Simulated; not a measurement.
# In4N5PdMn3, PBE: a self-consistent calculation at fixed positions

Program: an electronic-structure code (development build), plane waves with its own PAW datasets. The cell is a stack of two films. It was generated, and needn't be a real material.

## Input

Lengths are in Å, energies in eV and positions fractional. Keys for the starting density, mixing and convergence are left out.

```yaml
crystal:
  lattice:
    - [5.475127, 0.040848, 0.010357]
    - [-0.027106, -3.694781, -0.025856]
    - [0.01734, 0.065232, 9.075106]
  atoms:
    - { symbol: In, position: [0.909404, 0.049185, 0.095083] }
    - { symbol: In, position: [0.923078, 0.575642, 0.395118] }
    - { symbol: In, position: [0.39877, 0.544193, 0.203443] }
    - { symbol: In, position: [0.412476, 0.036099, 0.510679] }
    - { symbol: "N", position: [0.264323, 0.048719, 0.095921] }
    - { symbol: "N", position: [0.274656, 0.588105, 0.410182] }
    - { symbol: "N", position: [0.785793, 0.526805, 0.204026] }
    - { symbol: "N", position: [0.781029, 0.073404, 0.506586] }
    - { symbol: Pd, position: [0.138155, 0.182517, 0.745977], spin: 1.0 }
    - { symbol: Mn, position: [0.630586, 0.196451, 0.711844], spin: 4.5 }
    - { symbol: Mn, position: [0.895711, 0.71751, 0.897532], spin: 4.5 }
    - { symbol: Mn, position: [0.421053, 0.706412, 0.892209], spin: 4.5 }
    - { symbol: "N", position: [0.668341, 0.721901, 0.739004] }
kpoints:
  mp_grid: { grid: [4, 5, 2], shift: [0.5, 0.0, 0.0] }
magnetization:
  spin_polarized: true
scf:
  occupations: { method: fermi_dirac }
hamiltonian:
  pseudopotentials: { kind: paw }
  xc: pbe
basis:
  ecutwfc: 420
```

## Result

- Free energy: -42972.0862 eV per cell, -3305.5451 eV per atom (its zero depends on the PAW datasets)
- Energy extrapolated to zero smearing: -42972.0139 eV per cell
- Valence electrons: 140
- k-points at the start of the run: 20
- Spin: collinear
- Total spin moment of the cell: about 2.7 μB

Electrons near each atom are the smooth valence density's integral over a sphere (radii in Å: In 1.40, N 1.02, Pd 1.40, Mn 1.40). The spheres may overlap, only waves up to 11 Å⁻¹ are summed, and the values aren't ionic charges. The spin moments are the program's own, from other spheres that don't overlap.

| Atom | Electrons | Spin moment, μB |
|---|---|---|
| In 1 | 12.15 | 0.01 |
| In 2 | 12.17 | 0.00 |
| In 3 | 11.88 | 0.00 |
| In 4 | 12.04 | 0.01 |
| N 5 | 4.83 | 0.00 |
| N 6 | 5.06 | 0.01 |
| N 7 | 4.99 | 0.00 |
| N 8 | 4.82 | 0.11 |
| Pd 9 | 17.29 | 0.08 |
| Mn 10 | 15.41 | 2.27 |
| Mn 11 | 14.89 | 2.66 |
| Mn 12 | 14.42 | -2.95 |
| N 13 | 5.07 | -0.02 |

Long-wave Fourier components of the smooth valence density, as its integral over the cell times exp(-iG·r), in electrons:

| h k l | d, Å | Re | Im |
|---|---|---|---|
| 0 0 1 | 9.074 | 6.73 | 18.7 |
| 1 0 0 | 5.475 | -0.66 | 2.03 |
| 1 0 1 | 4.695 | 4.72 | -4.45 |
| 1 0 -1 | 4.680 | 9.64 | 5.83 |
| 0 0 2 | 4.537 | -12.0 | 7.89 |
| 0 1 0 | 3.694 | 3.97 | 4.68 |
| 1 0 2 | 3.500 | 5.03 | 7.32 |
| 1 0 -2 | 3.487 | 1.75 | -6.65 |
| 0 1 -1 | 3.439 | -11.1 | -0.60 |
| 0 1 1 | 3.405 | 7.65 | 32.9 |
| 1 -1 0 | 3.083 | 5.41 | 0.90 |
| 1 1 0 | 3.042 | -2.19 | -3.02 |
| 0 0 3 | 3.025 | -18.4 | -15.9 |
| 1 -1 1 | 2.932 | 20.9 | 10.1 |

This state isn't known to be the ground state.
